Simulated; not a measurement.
# Pa2, r2SCAN: a self-consistent calculation at fixed positions

Program: an electronic-structure code (development build), plane waves with its own PAW datasets. The cell is a known structure type with other elements put in, then strained and with its atoms displaced. It was generated, and needn't be a real material.

## Input

Lengths are in Å, energies in eV and positions fractional. Keys for the starting density, mixing and convergence are left out.

```yaml
crystal:
  lattice:
    - [1.676321, 2.832359, -0.019236]
    - [-1.705495, 2.849202, 0.03198]
    - [-0.080164, 0.011517, 5.198502]
  atoms:
    - { symbol: Pa, position: [0.341584, 0.348507, 0.243679] }
    - { symbol: Pa, position: [0.660243, 0.666563, 0.747448] }
kpoints:
  mp_grid: { grid: [6, 6, 4], shift: [0.5, 0.0, 0.5] }
magnetization:
  spin_polarized: false
scf:
  occupations: { method: methfessel_paxton, width: 0.018 }
  lower_state_search: "off"
hamiltonian:
  pseudopotentials: { kind: paw }
  xc: r2scan
basis:
  ecutwfc: 500
```

## Result

- Free energy: -27314.7474 eV per cell, -13657.3737 eV per atom (its zero depends on the PAW datasets)
- Energy extrapolated to zero smearing: -27314.7474 eV per cell
- Valence electrons: 26
- k-points at the start of the run: 72
- Spin: not polarised

Electrons near each atom are the smooth valence density's integral over a sphere (radii in Å: Pa 1.40). The spheres may overlap, only waves up to 11 Å⁻¹ are summed, and the values aren't ionic charges.

| Atom | Electrons |
|---|---|
| Pa 1 | 9.98 |
| Pa 2 | 9.98 |

Long-wave Fourier components of the smooth valence density, as its integral over the cell times exp(-iG·r), in electrons:

| h k l | d, Å | Re | Im |
|---|---|---|---|
| 0 0 1 | 5.197 | 0.22 | 0.01 |
| 0 1 0 | 2.918 | -4.81 | 0.23 |
| 1 0 0 | 2.892 | -4.69 | 0.03 |
| 1 1 0 | 2.841 | -3.46 | 0.18 |
| 0 0 2 | 2.598 | -6.78 | -0.38 |
| 0 1 1 | 2.576 | -5.64 | 0.11 |
| 1 0 -1 | 2.553 | 5.41 | -0.18 |
| 0 1 -1 | 2.514 | 5.20 | -0.39 |
| 1 0 1 | 2.502 | -5.23 | -0.12 |
| 1 1 1 | 2.497 | 5.55 | -0.14 |
| 1 1 -1 | 2.488 | -5.55 | 0.45 |
| 0 1 2 | 1.969 | 1.53 | 0.01 |
| 1 0 -2 | 1.956 | 1.61 | -0.10 |
| 1 1 2 | 1.921 | 1.19 | 0.00 |

This state isn't known to be the ground state.
